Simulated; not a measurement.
# Er2Te6, PBE: a self-consistent calculation at fixed positions

Program: an electronic-structure code (development build), plane waves with its own PAW datasets. The cell is strained, with displaced atoms. It was generated, and needn't be a real material.

## Input

Lengths are in Å, energies in eV and positions fractional. Keys for the starting density, mixing and convergence are left out.

```yaml
crystal:
  lattice:
    - [4.285035, -0.002001, 0.056322]
    - [2.148431, -12.432445, -0.089227]
    - [-0.056342, -0.039744, -4.258528]
  atoms:
    - { symbol: Er, position: [0.298538, 0.332731, 0.300095] }
    - { symbol: Er, position: [0.648701, 0.668373, 0.749374] }
    - { symbol: Te, position: [0.168912, 0.581014, 0.244455] }
    - { symbol: Te, position: [0.813423, 0.397195, 0.725682] }
    - { symbol: Te, position: [0.956707, 0.145371, 0.232173] }
    - { symbol: Te, position: [0.117401, 0.846262, 0.770109] }
    - { symbol: Te, position: [0.420437, 0.130881, 0.730913] }
    - { symbol: Te, position: [0.548652, 0.845923, 0.263715] }
kpoints:
  mp_grid: { grid: [4, 2, 4], shift: [0.5, 0.5, 0.0] }
magnetization:
  spin_polarized: false
scf:
  occupations: { method: fermi_dirac }
  lower_state_search: "off"
hamiltonian:
  pseudopotentials: { kind: paw }
  xc: pbe
basis:
  ecutwfc: 420
```

## Result

- Free energy: -66057.2242 eV per cell, -8257.1530 eV per atom (its zero depends on the PAW datasets)
- Energy extrapolated to zero smearing: -66056.6728 eV per cell
- Valence electrons: 140
- k-points at the start of the run: 16
- Spin: not polarised

Electrons near each atom are the smooth valence density's integral over a sphere (radii in Å: Er 1.40, Te 1.40). The spheres may overlap, only waves up to 11 Å⁻¹ are summed, and the values aren't ionic charges.

| Atom | Electrons |
|---|---|
| Er 1 | 20.06 |
| Er 2 | 20.03 |
| Te 3 | 14.16 |
| Te 4 | 14.19 |
| Te 5 | 14.10 |
| Te 6 | 14.16 |
| Te 7 | 14.08 |
| Te 8 | 14.15 |

Long-wave Fourier components of the smooth valence density, as its integral over the cell times exp(-iG·r), in electrons:

| h k l | d, Å | Re | Im |
|---|---|---|---|
| 0 1 0 | 12.430 | -9.47 | 0.19 |
| 0 2 0 | 6.215 | -23.2 | 0.36 |
| 0 0 1 | 4.257 | -6.53 | 0.65 |
| 1 1 0 | 4.223 | -15.5 | -10.7 |
| 1 0 0 | 4.221 | -6.51 | -8.92 |
| 0 3 0 | 4.143 | -4.42 | -5.91 |
| 0 1 1 | 4.051 | -13.0 | 7.66 |
| 0 1 -1 | 4.004 | 20.6 | 4.71 |
| 1 2 0 | 3.808 | 18.7 | 0.71 |
| 1 -1 0 | 3.803 | 10.0 | 5.04 |
| 0 2 1 | 3.543 | 9.72 | -7.00 |
| 0 2 -1 | 3.482 | -5.75 | -4.19 |
| 1 3 0 | 3.248 | 4.71 | 9.09 |
| 1 -2 0 | 3.243 | 1.77 | -0.91 |

This state isn't known to be the ground state.
